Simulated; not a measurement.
# Ba3Cd2Sb4, PBE: a self-consistent calculation at fixed positions

Program: an electronic-structure code (development build), plane waves with its own PAW datasets. The cell matches entry 4306710 of the Crystallography Open Database, at 1.046 times its volume per atom.

## Input

Lengths are in Å, energies in eV and positions fractional. Keys for the starting density, mixing and convergence are left out.

```yaml
crystal:
  lattice:
    - [0.0, 4.940411, 0.0]
    - [9.051127, -2.470205, 0.0]
    - [2.948464, 0.0, -7.219952]
  atoms:
    - { symbol: Ba, position: [0.14194, 0.28388, 0.40969] }
    - { symbol: Ba, position: [0.85806, 0.71612, 0.59031] }
    - { symbol: Ba, position: [0.0, 0.0, 0.0] }
    - { symbol: Cd, position: [0.33167, 0.66334, 0.97174] }
    - { symbol: Cd, position: [0.66833, 0.33666, 0.02826] }
    - { symbol: Sb, position: [0.20771, 0.41542, 0.80346] }
    - { symbol: Sb, position: [0.79229, 0.58458, 0.19654] }
    - { symbol: Sb, position: [0.49775, 0.9955, 0.68486] }
    - { symbol: Sb, position: [0.50225, 0.0045, 0.31514] }
kpoints:
  mp_grid: { grid: [4, 2, 3], shift: [0.0, 0.5, 0.0] }
magnetization:
  spin_polarized: false
scf:
  occupations: { method: fermi_dirac }
  lower_state_search: "off"
hamiltonian:
  pseudopotentials: { kind: paw }
  xc: pbe
basis:
  ecutwfc: 420
```

## Result

- Free energy: -60302.6472 eV per cell, -6700.2941 eV per atom (its zero depends on the PAW datasets)
- Energy extrapolated to zero smearing: -60302.6213 eV per cell
- Valence electrons: 130
- k-points at the start of the run: 12
- Spin: not polarised

Electrons near each atom are the smooth valence density's integral over a sphere (radii in Å: Ba 1.40, Cd 1.40, Sb 1.40). The spheres may overlap, only waves up to 11 Å⁻¹ are summed, and the values aren't ionic charges.

| Atom | Electrons |
|---|---|
| Ba 1 | 7.34 |
| Ba 2 | 7.34 |
| Ba 3 | 7.38 |
| Cd 4 | 18.70 |
| Cd 5 | 18.70 |
| Sb 6 | 13.15 |
| Sb 7 | 13.15 |
| Sb 8 | 13.15 |
| Sb 9 | 13.15 |

Long-wave Fourier components of the smooth valence density, as its integral over the cell times exp(-iG·r), in electrons:

| h k l | d, Å | Re | Im |
|---|---|---|---|
| 0 1 0 | 8.379 | -10.9 | 0.00 |
| 0 0 1 | 7.220 | 29.1 | 0.00 |
| 0 1 1 | 6.913 | -27.9 | 0.00 |
| 1 0 0 | 4.739 | -20.1 | 0.00 |
| 1 -1 0 | 4.739 | -20.1 | 0.00 |
| 0 1 -1 | 4.666 | -24.3 | 0.00 |
| 0 2 1 | 4.421 | -18.4 | 0.00 |
| 0 2 0 | 4.190 | 13.9 | 0.00 |
| 1 0 1 | 4.171 | 16.2 | 0.00 |
| 1 -1 -1 | 4.171 | 16.2 | 0.00 |
| 0 1 2 | 3.893 | -4.49 | 0.00 |
| 1 0 -1 | 3.781 | -25.1 | 0.00 |
| 1 -1 1 | 3.781 | -25.1 | 0.00 |
| 1 1 0 | 3.701 | -8.84 | 0.00 |

This state isn't known to be the ground state.
